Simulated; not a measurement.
# Cu2Bi2, a composed functional: a self-consistent calculation at fixed positions

Program: an electronic-structure code (development build), plane waves with its own PAW datasets. The cell is a known structure type with other elements put in, at an estimated volume. It was generated, and needn't be a real material.

## Input

Lengths are in Å, energies in eV and positions fractional. Keys for the starting density, mixing and convergence are left out.

```yaml
crystal:
  lattice:
    - [4.276939, 0.0, 0.0]
    - [-2.138469, 3.703938, 0.0]
    - [0.0, 0.0, 6.087178]
  atoms:
    - { symbol: Cu, position: [0.0, 0.0, 0.0], spin: 1.0 }
    - { symbol: Cu, position: [0.0, 0.0, 0.5], spin: 1.0 }
    - { symbol: Bi, position: [0.33333, 0.66667, 0.25] }
    - { symbol: Bi, position: [0.66666, 0.33333, 0.75] }
kpoints:
  mp_grid: { grid: [3, 3, 2], shift: [0, 0, 0] }
magnetization:
  spin_polarized: true
scf:
  occupations: { method: gaussian, width: 0.2117 }
hamiltonian:
  pseudopotentials: { kind: paw }
  xc:
    exchange: pbe
    correlation: pbe
    exx: [{ coeff: 0.234, omega: 0.673 }, { coeff: 0.087 }]
basis:
  ecutwfc: 420
```

## Result

The hybrid ran on the mesh above. Its free energy and density were then corrected to a 5×5×3 mesh, by adding the change that a PBE run showed between the two meshes.

- Free energy: -38045.5208 eV per cell, -9511.3802 eV per atom (its zero depends on the PAW datasets)
- Valence electrons: 68
- k-points at the start of the run: 6
- Spin: collinear
- Total spin moment of the cell: about -1.2 μB

Electrons near each atom are the smooth valence density's integral over a sphere (radii in Å: Cu 1.40, Bi 1.40). The spheres may overlap, only waves up to 11 Å⁻¹ are summed, and the values aren't ionic charges. The spin moments are the program's own, from other spheres that don't overlap.

| Atom | Electrons | Spin moment, μB |
|---|---|---|
| Cu 1 | 18.34 | -0.13 |
| Cu 2 | 18.34 | -0.13 |
| Bi 3 | 12.72 | -0.20 |
| Bi 4 | 12.72 | -0.20 |

Long-wave Fourier components of the smooth valence density, as the integral over the cell of the density times exp(-iG·r), in electrons:

| h k l | d, Å | Re | Im |
|---|---|---|---|
| 1 0 0 | 3.704 | 22.1 | 0.00 |
| 1 -1 0 | 3.704 | 22.1 | 0.00 |
| 0 1 0 | 3.704 | 22.1 | 0.00 |
| 1 0 1 | 3.164 | -14.4 | 0.00 |
| 1 0 -1 | 3.164 | 14.4 | 0.00 |
| 1 -1 1 | 3.164 | 14.4 | 0.00 |
| 1 -1 -1 | 3.164 | -14.4 | 0.00 |
| 0 1 1 | 3.164 | 14.4 | 0.00 |
| 0 1 -1 | 3.164 | -14.4 | 0.00 |
| 0 0 2 | 3.044 | 13.4 | 0.00 |
| 0 1 2 | 2.352 | 31.3 | 0.00 |
| 0 1 -2 | 2.352 | 31.3 | 0.00 |
| 1 0 2 | 2.352 | 31.3 | 0.00 |
| 1 0 -2 | 2.352 | 31.3 | 0.00 |

This state isn't known to be the ground state. The atoms' spin moments are those before the correction to the finer mesh.
